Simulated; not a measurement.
# Al4W4O16, a composed functional: a self-consistent calculation at fixed positions

Program: an electronic-structure code (development build), plane waves with its own PAW datasets. The cell is a slab in vacuum. It was generated, and needn't be a real material.

## Input

Lengths are in Å, energies in eV and positions fractional. Keys for the starting density, mixing and convergence are left out.

```yaml
crystal:
  lattice:
    - [5.347567, 0.0, 0.0]
    - [0.12655, 4.531371, 0.0]
    - [0.0, 0.0, 20.942108]
  atoms:
    - { symbol: Al, position: [0.562961, 0.509131, 0.17241] }
    - { symbol: Al, position: [0.016616, 0.529517, 0.401636] }
    - { symbol: Al, position: [0.842481, 0.478303, 0.060679] }
    - { symbol: Al, position: [0.27969, 0.500442, 0.286219] }
    - { symbol: W, position: [0.349432, 0.997901, 0.060994], spin: 1.0 }
    - { symbol: W, position: [0.769812, 0.036039, 0.293321], spin: 1.0 }
    - { symbol: W, position: [0.080258, 0.019496, 0.166342], spin: 1.0 }
    - { symbol: W, position: [0.498775, 0.021267, 0.392805], spin: 1.0 }
    - { symbol: O, position: [0.300489, 0.732557, 0.201027] }
    - { symbol: O, position: [0.726367, 0.746494, 0.437025] }
    - { symbol: O, position: [0.866193, 0.310331, 0.133469] }
    - { symbol: O, position: [0.276925, 0.322285, 0.362] }
    - { symbol: O, position: [0.136964, 0.292067, 0.021892] }
    - { symbol: O, position: [0.566969, 0.327033, 0.258365] }
    - { symbol: O, position: [0.572782, 0.716388, 0.089844] }
    - { symbol: O, position: [0.009879, 0.745213, 0.321172] }
    - { symbol: O, position: [0.392609, 0.252721, 0.140918] }
    - { symbol: O, position: [0.82682, 0.257265, 0.372685] }
    - { symbol: O, position: [0.067668, 0.779347, 0.089582] }
    - { symbol: O, position: [0.486731, 0.810047, 0.313338] }
    - { symbol: O, position: [0.786495, 0.825951, 0.207916] }
    - { symbol: O, position: [0.231128, 0.865147, 0.434907] }
    - { symbol: O, position: [0.655819, 0.198753, 0.020682] }
    - { symbol: O, position: [0.066253, 0.225921, 0.25124] }
kpoints:
  mp_grid: { grid: [4, 4, 1], shift: [0.5, 0.0, 0.0] }
magnetization:
  spin_polarized: true
scf:
  occupations: { method: fermi_dirac }
hamiltonian:
  pseudopotentials: { kind: paw }
  xc: { exchange: r2scan, correlation: pbe }
basis:
  ecutwfc: 500
```

## Result

- Free energy: -52855.3641 eV per cell, -2202.3068 eV per atom (its zero depends on the PAW datasets)
- Energy extrapolated to zero smearing: -52855.3611 eV per cell
- Valence electrons: 164
- k-points at the start of the run: 8
- Spin: collinear, with every site's spin moment under 0.01 μB

Electrons near each atom are the smooth valence density's integral over a sphere (radii in Å: Al 1.40, W 1.40, O 0.95). The spheres may overlap, only waves up to 11 Å⁻¹ are summed, and the values aren't ionic charges.

| Atom | Electrons |
|---|---|
| Al 1 | 4.21 |
| Al 2 | 3.46 |
| Al 3 | 3.90 |
| Al 4 | 4.08 |
| W 5 | 13.13 |
| W 6 | 13.58 |
| W 7 | 13.38 |
| W 8 | 13.29 |
| O 9 | 5.93 |
| O 10 | 5.72 |
| O 11 | 6.00 |
| O 12 | 5.99 |
| O 13 | 5.74 |
| O 14 | 5.98 |
| O 15 | 5.95 |
| O 16 | 5.90 |
| O 17 | 5.92 |
| O 18 | 5.90 |
| O 19 | 5.92 |
| O 20 | 5.93 |
| O 21 | 5.84 |
| O 22 | 5.77 |
| O 23 | 5.73 |
| O 24 | 5.90 |

Long-wave Fourier components of the smooth valence density, as its integral over the cell times exp(-iG·r), in electrons:

| h k l | d, Å | Re | Im |
|---|---|---|---|
| 0 0 1 | 20.942 | 15.1 | -112 |
| 0 0 2 | 10.471 | -14.2 | -3.28 |
| 0 0 3 | 6.981 | 15.4 | -32.8 |
| 1 0 0 | 5.346 | -4.66 | -2.95 |
| 0 0 4 | 5.236 | -15.7 | -11.0 |
| 1 0 1 | 5.179 | 6.03 | -10.4 |
| 1 0 -1 | 5.179 | 3.72 | -10.1 |
| 1 0 2 | 4.761 | -20.6 | -17.8 |
| 1 0 -2 | 4.761 | 3.18 | 0.46 |
| 0 1 0 | 4.531 | 35.5 | -5.18 |
| 0 1 1 | 4.429 | -1.65 | -34.5 |
| 0 1 -1 | 4.429 | 2.66 | 12.9 |
| 1 0 3 | 4.244 | -21.1 | 16.8 |
| 1 0 -3 | 4.244 | 1.01 | -3.78 |

This state isn't known to be the ground state.
